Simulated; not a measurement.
# B2Cd2La2, r2SCAN: a self-consistent calculation at fixed positions

Program: an electronic-structure code (development build), plane waves with its own PAW datasets. The cell is a known structure type with other elements put in, then strained and with its atoms displaced. It was generated, and needn't be a real material.

## Input

Lengths are in Å, energies in eV and positions fractional. Keys for the starting density, mixing and convergence are left out.

```yaml
crystal:
  lattice:
    - [2.118131, 4.002854, 0.150998]
    - [-2.143036, 4.017233, 0.112919]
    - [0.065963, 0.263951, 7.642591]
  atoms:
    - { symbol: B, position: [0.330859, 0.377884, 0.477909] }
    - { symbol: B, position: [0.676323, 0.662755, 0.951931] }
    - { symbol: Cd, position: [0.307568, 0.393536, 0.99489] }
    - { symbol: Cd, position: [0.633564, 0.653839, 0.485217] }
    - { symbol: La, position: [0.032301, 0.021051, 0.24595] }
    - { symbol: La, position: [0.027553, 0.998161, 0.745039] }
kpoints:
  mp_grid: { grid: [5, 5, 3], shift: [0.0, 0.5, 0.0] }
magnetization:
  spin_polarized: false
scf:
  occupations: { method: fermi_dirac }
  lower_state_search: "off"
hamiltonian:
  pseudopotentials: { kind: paw }
  xc: r2scan
basis:
  ecutwfc: 500
```

## Result

- Free energy: -29377.1969 eV per cell, -4896.1995 eV per atom (its zero depends on the PAW datasets)
- Energy extrapolated to zero smearing: -29377.1618 eV per cell
- Valence electrons: 68
- k-points at the start of the run: 38
- Spin: not polarised

Electrons near each atom are the smooth valence density's integral over a sphere (radii in Å: B 1.15, Cd 1.40, La 1.40). The spheres may overlap, only waves up to 11 Å⁻¹ are summed, and the values aren't ionic charges.

| Atom | Electrons |
|---|---|
| B 1 | 2.37 |
| B 2 | 2.37 |
| Cd 3 | 18.93 |
| Cd 4 | 18.97 |
| La 5 | 8.20 |
| La 6 | 8.21 |

Long-wave Fourier components of the smooth valence density, as its integral over the cell times exp(-iG·r), in electrons:

| h k l | d, Å | Re | Im |
|---|---|---|---|
| 0 0 1 | 7.629 | -0.07 | -0.69 |
| 1 1 0 | 4.003 | 1.35 | -2.96 |
| 0 0 2 | 3.814 | 22.7 | 4.88 |
| 0 1 0 | 3.773 | -12.1 | 2.77 |
| 1 0 0 | 3.750 | -6.66 | -4.98 |
| 1 1 1 | 3.647 | -3.48 | 25.8 |
| 1 1 -1 | 3.450 | 0.36 | 24.9 |
| 1 0 1 | 3.430 | 5.18 | -20.9 |
| 0 1 1 | 3.403 | -2.79 | -18.0 |
| 0 1 -1 | 3.361 | -2.89 | -18.7 |
| 1 0 -1 | 3.304 | 3.92 | -21.8 |
| 1 1 2 | 2.860 | -13.0 | 0.33 |
| 1 0 2 | 2.740 | -21.6 | -4.13 |
| 0 1 2 | 2.704 | -26.1 | -0.04 |

This state isn't known to be the ground state.
